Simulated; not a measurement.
# ThPd2Si2, LDA with spin-orbit coupling: a self-consistent calculation at fixed positions

Program: an electronic-structure code (development build), plane waves with its own PAW datasets. The cell is a known structure type with other elements put in, at an estimated volume. It was generated, and needn't be a real material.

## Input

Lengths are in Å, energies in eV and positions fractional. Keys for the starting density, mixing and convergence are left out.

```yaml
crystal:
  lattice:
    - [0.0, 4.173705, 0.0]
    - [4.173705, 0.0, 0.0]
    - [2.086852, 2.086852, -4.909326]
  atoms:
    - { symbol: Th, position: [0.0, 0.0, 0.0] }
    - { symbol: Pd, position: [0.75, 0.25, 0.5], spin: 1, spin_axis: [0.36432, 0.36432, -0.85706] }
    - { symbol: Pd, position: [0.25, 0.75, 0.5], spin: 1, spin_axis: [0.36432, 0.36432, -0.85706] }
    - { symbol: Si, position: [0.375, 0.375, 0.25] }
    - { symbol: Si, position: [0.625, 0.625, 0.75] }
kpoints:
  mp_grid: { grid: [5, 5, 4], shift: [0.5, 0.5, 0.5] }
magnetization:
  noncollinear: true
  spin_orbit: true
scf:
  occupations: { method: fermi_dirac }
hamiltonian:
  pseudopotentials: { kind: paw_fr }
  xc: lda
basis:
  ecutwfc: 420
```

## Result

- Free energy: -27857.7256 eV per cell, -5571.5451 eV per atom (its zero depends on the PAW datasets)
- Energy extrapolated to zero smearing: -27857.6910 eV per cell
- Valence electrons: 56
- k-points at the start of the run: 30
- Spin: spinor wavefunctions, with every site's spin moment under 0.01 μB

Electrons near each atom are the smooth valence density's integral over a sphere (radii in Å: Th 1.40, Pd 1.40, Si 1.40). The spheres may overlap, only waves up to 11 Å⁻¹ are summed, and the values aren't ionic charges.

| Atom | Electrons |
|---|---|
| Th 1 | 8.53 |
| Pd 2 | 17.70 |
| Pd 3 | 17.70 |
| Si 4 | 3.80 |
| Si 5 | 3.80 |

Long-wave Fourier components of the smooth valence density, as its integral over the cell times exp(-iG·r), in electrons:

| h k l | d, Å | Re | Im |
|---|---|---|---|
| 0 0 1 | 4.909 | -22.7 | 0.00 |
| 0 1 0 | 3.841 | 3.12 | 0.00 |
| 1 0 0 | 3.841 | 3.12 | 0.00 |
| 0 1 1 | 3.841 | 3.12 | 0.00 |
| 1 0 1 | 3.841 | 3.12 | 0.00 |
| 1 -1 0 | 2.951 | -17.3 | 0.00 |
| 1 1 1 | 2.951 | -17.3 | 0.00 |
| 0 1 -1 | 2.575 | 3.49 | 0.00 |
| 1 0 -1 | 2.575 | 3.49 | 0.00 |
| 0 1 2 | 2.575 | 3.49 | 0.00 |
| 1 0 2 | 2.575 | 3.49 | 0.00 |
| 1 1 0 | 2.529 | 22.4 | 0.00 |
| 1 -1 1 | 2.529 | 22.4 | 0.00 |
| 1 -1 -1 | 2.529 | 22.4 | 0.00 |

This state isn't known to be the ground state.
